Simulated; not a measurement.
# La2Co4, r2SCAN0: a self-consistent calculation at fixed positions

Program: an electronic-structure code (development build), plane waves with its own PAW datasets. The cell is a known structure type with other elements put in, at an estimated volume. It was generated, and needn't be a real material.

## Input

Lengths are in Å, energies in eV and positions fractional. Keys for the starting density, mixing and convergence are left out.

```yaml
crystal:
  lattice:
    - [0.0, 3.820085, 3.820085]
    - [3.820085, 0.0, 3.820085]
    - [3.820085, 3.820085, 0.0]
  atoms:
    - { symbol: La, position: [0.0, 0.0, 0.0] }
    - { symbol: La, position: [0.25, 0.25, 0.25] }
    - { symbol: Co, position: [0.625, 0.625, 0.625] }
    - { symbol: Co, position: [0.125, 0.625, 0.625] }
    - { symbol: Co, position: [0.625, 0.625, 0.125] }
    - { symbol: Co, position: [0.625, 0.125, 0.625] }
kpoints:
  mp_grid: { grid: [2, 2, 2], shift: [0, 0, 0] }
magnetization:
  spin_polarized: false
scf:
  occupations: { method: fermi_dirac, width: 0.0246 }
hamiltonian:
  pseudopotentials: { kind: paw }
  xc: r2scan0
basis:
  ecutwfc: 500
```

## Result

The hybrid ran on the mesh above. Its free energy and density were then corrected to a 4×4×4 mesh, by adding the change that an r2SCAN run showed between the two meshes.

- Free energy: -33038.1282 eV per cell, -5506.3547 eV per atom (its zero depends on the PAW datasets)
- Valence electrons: 90
- k-points at the start of the run: 3
- Spin: not polarised

Electrons near each atom are the smooth valence density's integral over a sphere (radii in Å: La 1.40, Co 1.39). The spheres may overlap, only waves up to 11 Å⁻¹ are summed, and the values aren't ionic charges.

| Atom | Electrons |
|---|---|
| La 1 | 8.34 |
| La 2 | 8.34 |
| Co 3 | 16.55 |
| Co 4 | 16.55 |
| Co 5 | 16.55 |
| Co 6 | 16.55 |

Long-wave Fourier components of the smooth valence density, as its integral over the cell times exp(-iG·r), in electrons:

| h k l | d, Å | Re | Im |
|---|---|---|---|
| 0 0 1 | 4.411 | -14.3 | 14.3 |
| 0 1 0 | 4.411 | -14.3 | 14.3 |
| 1 0 0 | 4.411 | -14.3 | 14.3 |
| 1 1 1 | 4.411 | -14.3 | -14.3 |
| 0 1 -1 | 2.701 | 6.36 | 0.00 |
| 1 0 -1 | 2.701 | 6.36 | 0.00 |
| 1 1 2 | 2.701 | 6.36 | 0.00 |
| 1 2 1 | 2.701 | 6.36 | 0.00 |
| 1 -1 0 | 2.701 | 6.36 | 0.00 |
| 2 1 1 | 2.701 | 6.36 | 0.00 |
| 0 1 2 | 2.304 | 17.4 | 17.4 |
| 0 2 1 | 2.304 | 17.4 | 17.4 |
| 1 0 2 | 2.304 | 17.4 | 17.4 |
| 1 1 -1 | 2.304 | 17.4 | -17.4 |

This state isn't known to be the ground state.
